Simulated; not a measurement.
# Os2Si2Nd, PBEsol: a self-consistent calculation at fixed positions

Program: an electronic-structure code (development build), plane waves with its own PAW datasets. The cell is a known structure type with other elements put in, at an estimated volume. It was generated, and needn't be a real material.

## Input

Lengths are in Å, energies in eV and positions fractional. Keys for the starting density, mixing and convergence are left out.

```yaml
crystal:
  lattice:
    - [0.0, 4.158159, 0.0]
    - [4.158159, 0.0, 0.0]
    - [2.079079, 2.079079, -4.980929]
  atoms:
    - { symbol: Os, position: [0.75, 0.25, 0.5] }
    - { symbol: Os, position: [0.25, 0.75, 0.5] }
    - { symbol: Si, position: [0.375, 0.375, 0.25] }
    - { symbol: Si, position: [0.625, 0.625, 0.75] }
    - { symbol: Nd, position: [0.0, 0.0, 0.0] }
kpoints:
  mp_grid: { grid: [5, 5, 4], shift: [0.5, 0.5, 0.5] }
magnetization:
  spin_polarized: false
scf:
  occupations: { method: fermi_dirac }
  lower_state_search: "off"
hamiltonian:
  pseudopotentials: { kind: paw }
  xc: pbesol
basis:
  ecutwfc: 420
```

## Result

- Free energy: -30982.9247 eV per cell, -6196.5849 eV per atom (its zero depends on the PAW datasets)
- Energy extrapolated to zero smearing: -30982.6391 eV per cell
- Valence electrons: 54
- k-points at the start of the run: 30
- Spin: not polarised

Electrons near each atom are the smooth valence density's integral over a sphere (radii in Å: Os 1.40, Si 1.40, Nd 1.40). The spheres may overlap, only waves up to 11 Å⁻¹ are summed, and the values aren't ionic charges.

| Atom | Electrons |
|---|---|
| Os 1 | 15.05 |
| Os 2 | 15.05 |
| Si 3 | 3.99 |
| Si 4 | 3.99 |
| Nd 5 | 11.53 |

Long-wave Fourier components of the smooth valence density, as its integral over the cell times exp(-iG·r), in electrons:

| h k l | d, Å | Re | Im |
|---|---|---|---|
| 0 0 1 | 4.981 | -15.6 | 0.00 |
| 0 1 0 | 3.837 | 5.90 | 0.00 |
| 0 1 1 | 3.837 | 5.90 | 0.00 |
| 1 0 0 | 3.837 | 5.90 | 0.00 |
| 1 0 1 | 3.837 | 5.90 | 0.00 |
| 1 1 1 | 2.940 | -9.45 | 0.00 |
| 1 -1 0 | 2.940 | -9.45 | 0.00 |
| 0 1 2 | 2.595 | 6.21 | 0.00 |
| 1 0 2 | 2.595 | 6.21 | 0.00 |
| 0 1 -1 | 2.595 | 6.21 | 0.00 |
| 1 0 -1 | 2.595 | 6.21 | 0.00 |
| 1 1 0 | 2.532 | 19.8 | 0.00 |
| 1 1 2 | 2.532 | 19.8 | 0.00 |
| 1 -1 1 | 2.532 | 19.8 | 0.00 |

This state isn't known to be the ground state.
